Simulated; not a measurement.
# Li2CaF7Hf, a composed functional: a self-consistent calculation at fixed positions

Program: an electronic-structure code (development build), plane waves with its own PAW datasets. The cell is a crystal's, with a point defect. It was generated, and needn't be a real material.

## Input

Lengths are in Å, energies in eV and positions fractional. Keys for the starting density, mixing and convergence are left out.

```yaml
crystal:
  lattice:
    - [0.07688, 5.076029, 0.012422]
    - [5.221009, 0.07688, -0.01558]
    - [2.665002, 2.563653, -5.049263]
  atoms:
    - { symbol: Li, position: [0.496909, 0.495854, 0.997429] }
    - { symbol: Ca, position: [0.997519, 0.99441, 0.002368] }
    - { symbol: F, position: [0.560207, 0.697953, 0.176976] }
    - { symbol: F, position: [0.257656, 0.118548, 0.181739] }
    - { symbol: F, position: [0.876266, 0.442462, 0.817405] }
    - { symbol: F, position: [0.009537, 0.607299, 0.362106] }
    - { symbol: F, position: [0.394495, 0.362496, 0.638944] }
    - { symbol: F, position: [0.635906, 0.032784, 0.358149] }
    - { symbol: F, position: [0.969235, 0.991582, 0.634818] }
    - { symbol: Hf, position: [0.250701, 0.755452, 0.494148] }
    - { symbol: Li, position: [0.752167, 0.243105, 0.501924] }
kpoints:
  mp_grid: { grid: [4, 4, 4], shift: [0.0, 0.0, 0.0] }
magnetization:
  spin_polarized: false
scf:
  occupations: { method: fermi_dirac }
  lower_state_search: "off"
hamiltonian:
  pseudopotentials: { kind: paw }
  xc: { exchange: r2scan, correlation: pbe }
basis:
  ecutwfc: 500
```

## Result

- Free energy: -23649.8973 eV per cell, -2149.9907 eV per atom (its zero depends on the PAW datasets)
- Energy extrapolated to zero smearing: -23649.8408 eV per cell
- Valence electrons: 91
- k-points at the start of the run: 36
- Spin: not polarised

Electrons near each atom are the smooth valence density's integral over a sphere (radii in Å: Li 1.40, Ca 1.40, F 0.96, Hf 1.40). The spheres may overlap, only waves up to 11 Å⁻¹ are summed, and the values aren't ionic charges.

| Atom | Electrons |
|---|---|
| Li 1 | 3.30 |
| Ca 2 | 8.53 |
| F 3 | 6.81 |
| F 4 | 6.83 |
| F 5 | 6.81 |
| F 6 | 6.82 |
| F 7 | 6.81 |
| F 8 | 6.80 |
| F 9 | 6.83 |
| Hf 10 | 24.28 |
| Li 11 | 3.76 |

Long-wave Fourier components of the smooth valence density, as its integral over the cell times exp(-iG·r), in electrons:

| h k l | d, Å | Re | Im |
|---|---|---|---|
| 0 0 1 | 5.048 | -22.6 | -6.73 |
| 0 1 1 | 4.648 | 10.4 | -25.2 |
| 0 1 0 | 4.624 | 6.07 | 16.8 |
| 1 0 0 | 4.543 | 6.73 | -16.6 |
| 1 0 1 | 4.524 | -1.07 | 26.8 |
| 1 1 1 | 3.694 | -17.9 | -4.85 |
| 1 -1 0 | 3.585 | -8.38 | -3.22 |
| 1 1 2 | 2.982 | 26.1 | -3.37 |
| 1 1 0 | 2.980 | 18.8 | 0.70 |
| 1 -1 -1 | 2.934 | 23.4 | -4.86 |
| 1 -1 1 | 2.912 | 27.9 | 4.13 |
| 0 1 2 | 2.836 | 0.96 | 9.25 |
| 0 1 -1 | 2.820 | -8.34 | -7.36 |
| 1 0 -1 | 2.811 | 3.27 | 6.67 |

This state isn't known to be the ground state.
